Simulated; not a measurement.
# Zn5Eu, r2SCAN: a self-consistent calculation at fixed positions

Program: an electronic-structure code (development build), plane waves with its own PAW datasets. The cell is strained, with displaced atoms. It was generated, and needn't be a real material.

## Input

Lengths are in Å, energies in eV and positions fractional. Keys for the starting density, mixing and convergence are left out.

```yaml
crystal:
  lattice:
    - [2.71549, 4.754852, -0.037302]
    - [-2.705694, 4.749196, -0.015121]
    - [-0.017608, -0.024026, 4.265959]
  atoms:
    - { symbol: Zn, position: [0.315609, 0.325682, 0.972269] }
    - { symbol: Zn, position: [0.661959, 0.728257, 0.991027] }
    - { symbol: Eu, position: [0.971112, 0.019945, 0.957457] }
    - { symbol: Zn, position: [0.514906, 0.512204, 0.503757] }
    - { symbol: Zn, position: [0.5032, 0.012675, 0.523098] }
    - { symbol: Zn, position: [0.032967, 0.51301, 0.482857] }
kpoints:
  mp_grid: { grid: [4, 4, 4], shift: [0.5, 0.5, 0.0] }
magnetization:
  spin_polarized: false
scf:
  occupations: { method: cold, width: 0.1347 }
hamiltonian:
  pseudopotentials: { kind: paw }
  xc: r2scan
basis:
  ecutwfc: 500
```

## Result

- Free energy: -25402.4065 eV per cell, -4233.7344 eV per atom (its zero depends on the PAW datasets)
- Energy extrapolated to zero smearing: -25402.3997 eV per cell
- Valence electrons: 77
- k-points at the start of the run: 32
- Spin: not polarised

Electrons near each atom are the smooth valence density's integral over a sphere (radii in Å: Zn 1.40, Eu 1.40). The spheres may overlap, only waves up to 11 Å⁻¹ are summed, and the values aren't ionic charges.

| Atom | Electrons |
|---|---|
| Zn 1 | 11.41 |
| Zn 2 | 11.36 |
| Eu 3 | 14.68 |
| Zn 4 | 11.23 |
| Zn 5 | 11.47 |
| Zn 6 | 11.36 |

Long-wave Fourier components of the smooth valence density, as its integral over the cell times exp(-iG·r), in electrons:

| h k l | d, Å | Re | Im |
|---|---|---|---|
| 1 1 0 | 4.752 | -11.3 | 4.39 |
| 1 0 0 | 4.713 | -7.10 | 0.76 |
| 0 1 0 | 4.705 | -3.39 | 0.22 |
| 0 0 1 | 4.266 | 1.90 | 6.14 |
| 1 1 -1 | 3.192 | 6.72 | -1.33 |
| 1 0 -1 | 3.183 | 10.1 | 2.75 |
| 0 1 1 | 3.163 | 14.5 | 2.97 |
| 0 1 -1 | 3.158 | 11.8 | -4.75 |
| 1 1 1 | 3.157 | 4.95 | 0.98 |
| 1 0 1 | 3.143 | 10.5 | 1.42 |
| 2 1 0 | 2.737 | 16.9 | 6.59 |
| 1 2 0 | 2.733 | 14.2 | -3.87 |
| 1 -1 0 | 2.711 | 15.6 | 6.76 |
| 2 2 0 | 2.376 | 27.4 | -7.01 |

A later search on this cell and these settings reached a state 1.8 meV per atom lower, so the state above isn't the ground state.
